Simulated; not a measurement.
# IrF6Ba, PBE with spin-orbit coupling: a self-consistent calculation at fixed positions

Program: an electronic-structure code (development build), plane waves with its own PAW datasets. The cell is strained, with displaced atoms. It was generated, and needn't be a real material.

## Input

Lengths are in Å, energies in eV and positions fractional. Keys for the starting density, mixing and convergence are left out.

```yaml
crystal:
  lattice:
    - [3.8143, 2.203811, 2.492316]
    - [-3.813164, 2.194783, 2.498527]
    - [-0.007251, -4.394758, 2.492057]
  atoms:
    - { symbol: Ir, position: [0.99471, 0.985111, 0.994092], spin: 1, spin_axis: [-0.00144, -0.86988, 0.49327] }
    - { symbol: F, position: [0.233972, 0.320009, 0.938106] }
    - { symbol: F, position: [0.922733, 0.239326, 0.303044] }
    - { symbol: F, position: [0.324134, 0.919804, 0.237824] }
    - { symbol: F, position: [0.772823, 0.661339, 0.068767] }
    - { symbol: F, position: [0.079404, 0.785723, 0.668111] }
    - { symbol: F, position: [0.691111, 0.061687, 0.760935] }
    - { symbol: Ba, position: [0.505971, 0.503229, 0.529501] }
kpoints:
  mp_grid: { grid: [4, 4, 4], shift: [0.0, 0.0, 0.5] }
magnetization:
  noncollinear: true
  spin_orbit: true
scf:
  occupations: { method: fermi_dirac }
hamiltonian:
  pseudopotentials: { kind: paw_fr }
  xc: pbe
basis:
  ecutwfc: 420
```

## Result

- Free energy: -22774.9082 eV per cell, -2846.8635 eV per atom (its zero depends on the PAW datasets)
- Energy extrapolated to zero smearing: -22774.8847 eV per cell
- Valence electrons: 69
- k-points at the start of the run: 64
- Spin: spinor wavefunctions
- Total spin moment of the cell: about (0.1, -0.1, 0.0) μB

Electrons near each atom are the smooth valence density's integral over a sphere (radii in Å: Ir 1.40, F 0.96, Ba 1.40). The spheres may overlap, only waves up to 11 Å⁻¹ are summed, and the values aren't ionic charges. The spin moments are the program's own, under a smooth weight round each atom that overlaps its neighbours', so an atom can show some of a neighbour's spin and they needn't add up to the total.

| Atom | Electrons | Spin moment (x, y, z), μB |
|---|---|---|
| Ir 1 | 16.24 | 0.05, -0.09, 0.00 |
| F 2 | 6.68 | 0.01, -0.03, -0.02 |
| F 3 | 6.69 | -0.02, 0.00, 0.01 |
| F 4 | 6.68 | 0.02, 0.00, 0.02 |
| F 5 | 6.70 | 0.00, -0.04, -0.03 |
| F 6 | 6.71 | -0.01, 0.00, 0.00 |
| F 7 | 6.73 | 0.03, 0.00, 0.02 |
| Ba 8 | 7.26 | 0.00, 0.00, 0.00 |

Long-wave Fourier components of the smooth valence density, as its integral over the cell times exp(-iG·r), in electrons:

| h k l | d, Å | Re | Im |
|---|---|---|---|
| 0 1 0 | 4.953 | 14.4 | 1.53 |
| 1 0 0 | 4.952 | 14.8 | 0.79 |
| 0 0 1 | 4.945 | 14.7 | 0.88 |
| 1 -1 0 | 3.814 | 13.0 | -0.88 |
| 1 0 -1 | 3.813 | 14.1 | 1.04 |
| 0 1 -1 | 3.805 | 12.5 | -1.24 |
| 0 1 1 | 3.257 | 7.82 | 0.71 |
| 1 1 0 | 3.256 | 10.7 | 0.12 |
| 1 0 1 | 3.252 | 10.0 | 0.14 |
| 1 -1 -1 | 3.024 | 15.5 | -2.78 |
| 1 1 -1 | 3.018 | 14.7 | -0.86 |
| 1 -1 1 | 3.016 | 15.0 | 2.49 |
| 1 1 1 | 2.494 | -23.3 | 1.53 |
| 0 2 0 | 2.476 | 1.70 | 2.93 |

This state isn't known to be the ground state.
